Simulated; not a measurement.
# Ni4Sn4Y4, a composed functional: a self-consistent calculation at fixed positions

Program: an electronic-structure code (development build), plane waves with its own PAW datasets. The cell is a known structure type with other elements put in, at an estimated volume. It was generated, and needn't be a real material.

## Input

Lengths are in Å, energies in eV and positions fractional. Keys for the starting density, mixing and convergence are left out.

```yaml
crystal:
  lattice:
    - [7.286883, 0.0, 0.0]
    - [0.0, 4.488886, 0.0]
    - [0.0, 0.0, 7.625213]
  atoms:
    - { symbol: Ni, position: [0.29831, 0.25, 0.39391] }
    - { symbol: Ni, position: [0.20169, 0.75, 0.89391] }
    - { symbol: Ni, position: [0.79831, 0.25, 0.10609] }
    - { symbol: Ni, position: [0.70169, 0.75, 0.60609] }
    - { symbol: Sn, position: [0.16234, 0.25, 0.07482] }
    - { symbol: Sn, position: [0.33766, 0.75, 0.57482] }
    - { symbol: Sn, position: [0.66234, 0.25, 0.42518] }
    - { symbol: Sn, position: [0.83766, 0.75, 0.92518] }
    - { symbol: "Y", position: [0.0183, 0.25, 0.68232] }
    - { symbol: "Y", position: [0.4817, 0.75, 0.18232] }
    - { symbol: "Y", position: [0.5183, 0.25, 0.81768] }
    - { symbol: "Y", position: [0.9817, 0.75, 0.31768] }
kpoints:
  mp_grid: { grid: [3, 4, 3], shift: [0.5, 0.0, 0.5] }
magnetization:
  spin_polarized: false
scf:
  occupations: { method: fermi_dirac, width: 0.0134 }
  lower_state_search: "off"
hamiltonian:
  pseudopotentials: { kind: paw }
  xc: { exchange: r2scan, correlation: pbe }
basis:
  ecutwfc: 500
```

## Result

- Free energy: -62976.5874 eV per cell, -5248.0490 eV per atom (its zero depends on the PAW datasets)
- Energy extrapolated to zero smearing: -62976.5872 eV per cell
- Valence electrons: 172
- k-points at the start of the run: 12
- Spin: not polarised

Electrons near each atom are the smooth valence density's integral over a sphere (radii in Å: Ni 1.38, Sn 1.40, Y 1.40). The spheres may overlap, only waves up to 11 Å⁻¹ are summed, and the values aren't ionic charges.

| Atom | Electrons |
|---|---|
| Ni 1 | 17.65 |
| Ni 2 | 17.65 |
| Ni 3 | 17.65 |
| Ni 4 | 17.65 |
| Sn 5 | 12.44 |
| Sn 6 | 12.44 |
| Sn 7 | 12.44 |
| Sn 8 | 12.44 |
| Y 9 | 8.83 |
| Y 10 | 8.83 |
| Y 11 | 8.83 |
| Y 12 | 8.83 |

Long-wave Fourier components of the smooth valence density, as its integral over the cell times exp(-iG·r), in electrons:

| h k l | d, Å | Re | Im |
|---|---|---|---|
| 1 0 1 | 5.268 | 23.3 | 0.00 |
| 1 0 -1 | 5.268 | 23.3 | 0.00 |
| 0 1 1 | 3.868 | -31.1 | 0.00 |
| 0 1 -1 | 3.868 | 31.1 | 0.00 |
| 0 0 2 | 3.813 | 19.7 | 0.00 |
| 2 0 0 | 3.643 | -41.5 | 0.00 |
| 1 1 1 | 3.417 | 17.0 | 0.00 |
| 1 1 -1 | 3.417 | 17.0 | 0.00 |
| 1 -1 1 | 3.417 | -17.0 | 0.00 |
| 1 -1 -1 | 3.417 | -17.0 | 0.00 |
| 1 0 2 | 3.378 | 26.8 | 0.00 |
| 1 0 -2 | 3.378 | -26.8 | 0.00 |
| 2 0 1 | 3.287 | 10.6 | 0.00 |
| 2 0 -1 | 3.287 | -10.6 | 0.00 |

This state isn't known to be the ground state.
